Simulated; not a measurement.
# Br4O2, r2SCAN: a self-consistent calculation at fixed positions

Program: an electronic-structure code (development build), plane waves with its own PAW datasets. The cell is a known structure type with other elements put in, at an estimated volume. It was generated, and needn't be a real material.

## Input

Lengths are in Å, energies in eV and positions fractional. Keys for the starting density, mixing and convergence are left out.

```yaml
crystal:
  lattice:
    - [6.054925, 0.0, 0.0]
    - [0.0, 6.318863, 0.0]
    - [0.0, 0.0, 3.993087]
  atoms:
    - { symbol: Br, position: [0.275, 0.325, 0.0] }
    - { symbol: Br, position: [0.725, 0.675, 0.0] }
    - { symbol: Br, position: [0.775, 0.175, 0.5] }
    - { symbol: Br, position: [0.225, 0.825, 0.5] }
    - { symbol: O, position: [0.0, 0.0, 0.0] }
    - { symbol: O, position: [0.5, 0.5, 0.5] }
kpoints:
  mp_grid: { grid: [3, 3, 5], shift: [0.0, 0.0, 0.0] }
magnetization:
  spin_polarized: false
scf:
  occupations: { method: fermi_dirac, width: 0.089 }
  lower_state_search: "off"
hamiltonian:
  pseudopotentials: { kind: paw }
  xc: r2scan
basis:
  ecutwfc: 500
```

## Result

- Free energy: -12296.2422 eV per cell, -2049.3737 eV per atom (its zero depends on the PAW datasets)
- Energy extrapolated to zero smearing: -12296.1663 eV per cell
- Valence electrons: 40
- k-points at the start of the run: 12
- Spin: not polarised

Electrons near each atom are the smooth valence density's integral over a sphere (radii in Å: Br 1.40, O 0.95). The spheres may overlap, only waves up to 11 Å⁻¹ are summed, and the values aren't ionic charges.

| Atom | Electrons |
|---|---|
| Br 1 | 5.69 |
| Br 2 | 5.69 |
| Br 3 | 5.69 |
| Br 4 | 5.69 |
| O 5 | 5.16 |
| O 6 | 5.16 |

Long-wave Fourier components of the smooth valence density, as its integral over the cell times exp(-iG·r), in electrons:

| h k l | d, Å | Re | Im |
|---|---|---|---|
| 1 1 0 | 4.372 | 11.3 | 0.00 |
| 1 -1 0 | 4.372 | 11.3 | 0.00 |
| 0 1 1 | 3.376 | 3.15 | 0.00 |
| 0 1 -1 | 3.376 | 3.15 | 0.00 |
| 1 0 1 | 3.333 | 7.08 | 0.00 |
| 1 0 -1 | 3.333 | 7.08 | 0.00 |
| 0 2 0 | 3.159 | 1.83 | 0.00 |
| 2 0 0 | 3.027 | -1.92 | 0.00 |
| 1 1 1 | 2.948 | -9.38 | 0.00 |
| 1 1 -1 | 2.948 | -9.38 | 0.00 |
| 1 -1 1 | 2.948 | 9.38 | 0.00 |
| 1 -1 -1 | 2.948 | 9.38 | 0.00 |
| 1 2 0 | 2.801 | 7.61 | 0.00 |
| 1 -2 0 | 2.801 | -7.61 | 0.00 |

This state isn't known to be the ground state.
